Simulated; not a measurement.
# Hg2GeSe3S, BLYP: a self-consistent calculation at fixed positions

Program: an electronic-structure code (development build), plane waves with its own PAW datasets. The cell is a crystal's, with a point defect. It was generated, and needn't be a real material.

## Input

Lengths are in Å, energies in eV and positions fractional. Keys for the starting density, mixing and convergence are left out.

```yaml
crystal:
  lattice:
    - [0.030871, 5.597473, 0.044172]
    - [5.564901, 0.030871, -0.022421]
    - [2.820111, 2.770386, -5.471441]
  atoms:
    - { symbol: Hg, position: [0.749295, 0.306679, 0.500565] }
    - { symbol: Hg, position: [0.523035, 0.509891, 0.988998] }
    - { symbol: Ge, position: [0.23664, 0.752912, 0.495509] }
    - { symbol: Se, position: [0.107182, 0.699221, 0.233902] }
    - { symbol: S, position: [0.298338, 0.359778, 0.747124] }
    - { symbol: Se, position: [0.652899, 0.070414, 0.217932] }
    - { symbol: Se, position: [0.910381, 0.893873, 0.751837] }
kpoints:
  mp_grid: { grid: [4, 4, 4], shift: [0.5, 0.0, 0.0] }
magnetization:
  spin_polarized: false
scf:
  occupations: { method: fermi_dirac }
  lower_state_search: "off"
hamiltonian:
  pseudopotentials: { kind: paw }
  xc: blyp
total_charge: -1
basis:
  ecutwfc: 420
```

## Result

- Free energy: -49323.4806 eV per cell, -7046.2115 eV per atom (its zero depends on the PAW datasets)
- Energy extrapolated to zero smearing: -49323.4255 eV per cell
- Valence electrons: 109
- k-points at the start of the run: 32
- Spin: not polarised

Electrons near each atom are the smooth valence density's integral over a sphere (radii in Å: Hg 1.40, Ge 1.40, Se 1.40, S 1.32). The spheres may overlap, only waves up to 11 Å⁻¹ are summed, and the values aren't ionic charges.

| Atom | Electrons |
|---|---|
| Hg 1 | 18.78 |
| Hg 2 | 18.73 |
| Ge 3 | 13.33 |
| Se 4 | 15.28 |
| S 5 | 5.40 |
| Se 6 | 15.11 |
| Se 7 | 15.22 |

Long-wave Fourier components of the smooth valence density, as its integral over the cell times exp(-iG·r), in electrons:

| h k l | d, Å | Re | Im |
|---|---|---|---|
| 0 0 1 | 5.482 | -7.87 | -8.10 |
| 1 0 0 | 5.017 | -2.39 | 12.9 |
| 0 1 1 | 4.979 | -6.23 | 3.88 |
| 1 0 1 | 4.953 | -18.6 | 5.30 |
| 0 1 0 | 4.946 | -6.01 | 9.48 |
| 1 1 1 | 3.968 | -1.01 | 5.76 |
| 1 -1 0 | 3.924 | -15.4 | -8.12 |
| 1 1 0 | 3.223 | 39.6 | 28.7 |
| 1 -1 -1 | 3.217 | 33.1 | -29.4 |
| 1 1 2 | 3.206 | 37.4 | -38.2 |
| 1 -1 1 | 3.166 | 31.7 | 39.1 |
| 1 0 -1 | 3.083 | -11.9 | -5.28 |
| 0 1 2 | 3.066 | -30.3 | -16.8 |
| 0 1 -1 | 3.043 | -7.86 | 3.49 |

This state isn't known to be the ground state.
